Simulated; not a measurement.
# Y2O4Cu2, r2SCAN +U: a self-consistent calculation at fixed positions

Program: an electronic-structure code (development build), plane waves with its own PAW datasets. The cell is strained, with displaced atoms. It was generated, and needn't be a real material.

## Input

Lengths are in Å, energies in eV and positions fractional. Keys for the starting density, mixing and convergence are left out.

```yaml
crystal:
  lattice:
    - [1.674073, 3.024125, 0.069964]
    - [-1.717115, 3.048976, -0.02132]
    - [0.29415, 0.090499, 11.246678]
  atoms:
    - { symbol: "Y", position: [0.028091, 0.989477, 0.006443] }
    - { symbol: "Y", position: [0.993, 0.01073, 0.504875] }
    - { symbol: O, position: [0.303028, 0.337949, 0.084212] }
    - { symbol: O, position: [0.704937, 0.654323, 0.59032] }
    - { symbol: O, position: [0.330167, 0.343813, 0.401855] }
    - { symbol: O, position: [0.668537, 0.610799, 0.906723] }
    - { symbol: Cu, position: [0.32826, 0.35553, 0.241146] }
    - { symbol: Cu, position: [0.675037, 0.652759, 0.728915] }
kpoints:
  mp_grid: { grid: [6, 6, 2], shift: [0.0, 0.0, 0.5] }
magnetization:
  spin_polarized: false
scf:
  occupations: { method: fermi_dirac, width: 0.0245 }
hamiltonian:
  pseudopotentials: { kind: paw }
  xc: r2scan
  hubbard:
    projectors: all-electron-ortho-atomic
    sites: [{ species: Cu, l: d, u_eff: 1.14 }]
basis:
  ecutwfc: 500
```

## Result

- Free energy: -23264.5037 eV per cell, -2908.0630 eV per atom (its zero depends on the PAW datasets)
- Energy extrapolated to zero smearing: -23264.5037 eV per cell
- Valence electrons: 84
- k-points at the start of the run: 36
- Spin: not polarised

Electrons near each atom are the smooth valence density's integral over a sphere (radii in Å: Y 1.40, O 0.95, Cu 1.40). The spheres may overlap, only waves up to 11 Å⁻¹ are summed, and the values aren't ionic charges.

| Atom | Electrons |
|---|---|
| Y 1 | 9.25 |
| Y 2 | 9.14 |
| O 3 | 5.88 |
| O 4 | 6.06 |
| O 5 | 5.78 |
| O 6 | 5.75 |
| Cu 7 | 19.20 |
| Cu 8 | 19.68 |

Eigenvalues of the Hubbard occupation matrices (for one spin):

- Cu 7 3d: 0.84 0.99 0.99 1.00 1.00
- Cu 8 3d: 0.83 0.99 0.99 1.00 1.00

Long-wave Fourier components of the smooth valence density, as the integral over the cell of the density times exp(-iG·r), in electrons:

| h k l | d, Å | Re | Im |
|---|---|---|---|
| 0 0 1 | 11.233 | -1.16 | -0.19 |
| 0 0 2 | 5.617 | -7.99 | -7.08 |
| 0 0 3 | 3.744 | 4.54 | 0.91 |
| 1 1 0 | 3.036 | -10.9 | -0.67 |
| 0 1 0 | 2.977 | -17.8 | -0.57 |
| 1 1 1 | 2.943 | 35.7 | 0.70 |
| 1 0 0 | 2.939 | -10.2 | -0.49 |
| 1 1 -1 | 2.919 | -32.5 | 1.26 |
| 0 1 -1 | 2.906 | 30.4 | -2.47 |
| 1 0 1 | 2.882 | -33.8 | -3.96 |
| 0 1 1 | 2.851 | -30.3 | -2.51 |
| 0 0 4 | 2.808 | 24.4 | 7.72 |
| 1 0 -1 | 2.807 | 33.6 | -4.63 |
| 1 1 2 | 2.690 | 16.0 | 2.31 |

This state isn't known to be the ground state.
